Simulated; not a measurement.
# Ir4Lu4Si4, PBE: a self-consistent calculation at fixed positions

Program: an electronic-structure code (development build), plane waves with its own PAW datasets. The cell matches entry 1535246 of the Crystallography Open Database, at 1.028 times its volume per atom.

## Input

Lengths are in Å, energies in eV and positions fractional. Keys for the starting density, mixing and convergence are left out.

```yaml
crystal:
  lattice:
    - [6.701309, 0.0, 0.0]
    - [0.0, 4.167124, 0.0]
    - [0.0, 0.0, 7.494566]
  atoms:
    - { symbol: Ir, position: [0.34135, 0.25, 0.43765] }
    - { symbol: Ir, position: [0.15865, 0.75, 0.93765] }
    - { symbol: Ir, position: [0.84135, 0.25, 0.06235] }
    - { symbol: Ir, position: [0.65865, 0.75, 0.56235] }
    - { symbol: Lu, position: [0.99114, 0.25, 0.6864] }
    - { symbol: Lu, position: [0.50886, 0.75, 0.1864] }
    - { symbol: Lu, position: [0.49114, 0.25, 0.8136] }
    - { symbol: Lu, position: [0.00886, 0.75, 0.3136] }
    - { symbol: Si, position: [0.206, 0.25, 0.1151] }
    - { symbol: Si, position: [0.294, 0.75, 0.6151] }
    - { symbol: Si, position: [0.706, 0.25, 0.3849] }
    - { symbol: Si, position: [0.794, 0.75, 0.8849] }
kpoints:
  mp_grid: { grid: [3, 4, 3], shift: [0.5, 0.0, 0.0] }
magnetization:
  spin_polarized: false
scf:
  occupations: { method: fermi_dirac }
  lower_state_search: "off"
hamiltonian:
  pseudopotentials: { kind: paw }
  xc: pbe
basis:
  ecutwfc: 420
```

## Result

- Free energy: -109227.1458 eV per cell, -9102.2622 eV per atom (its zero depends on the PAW datasets)
- Energy extrapolated to zero smearing: -109227.0772 eV per cell
- Valence electrons: 184
- k-points at the start of the run: 12
- Spin: not polarised

Electrons near each atom are the smooth valence density's integral over a sphere (radii in Å: Ir 1.40, Lu 1.40, Si 1.40). The spheres may overlap, only waves up to 11 Å⁻¹ are summed, and the values aren't ionic charges.

| Atom | Electrons |
|---|---|
| Ir 1 | 16.12 |
| Ir 2 | 16.12 |
| Ir 3 | 16.12 |
| Ir 4 | 16.12 |
| Lu 5 | 22.98 |
| Lu 6 | 22.98 |
| Lu 7 | 22.98 |
| Lu 8 | 22.98 |
| Si 9 | 3.74 |
| Si 10 | 3.74 |
| Si 11 | 3.74 |
| Si 12 | 3.74 |

Long-wave Fourier components of the smooth valence density, as its integral over the cell times exp(-iG·r), in electrons:

| h k l | d, Å | Re | Im |
|---|---|---|---|
| 1 0 1 | 4.995 | -3.20 | 0.00 |
| 1 0 -1 | 4.995 | -3.20 | 0.00 |
| 0 0 2 | 3.747 | -19.0 | 0.00 |
| 0 1 1 | 3.642 | 47.6 | 0.00 |
| 0 1 -1 | 3.642 | -47.6 | 0.00 |
| 2 0 0 | 3.351 | 49.5 | 0.00 |
| 1 0 2 | 3.271 | 23.3 | 0.00 |
| 1 0 -2 | 3.271 | -23.3 | 0.00 |
| 1 1 1 | 3.200 | 27.7 | 0.00 |
| 1 1 -1 | 3.200 | 27.7 | 0.00 |
| 1 -1 1 | 3.200 | -27.7 | 0.00 |
| 1 -1 -1 | 3.200 | -27.7 | 0.00 |
| 2 0 1 | 3.059 | 5.38 | 0.00 |
| 2 0 -1 | 3.059 | -5.38 | 0.00 |

This state isn't known to be the ground state.
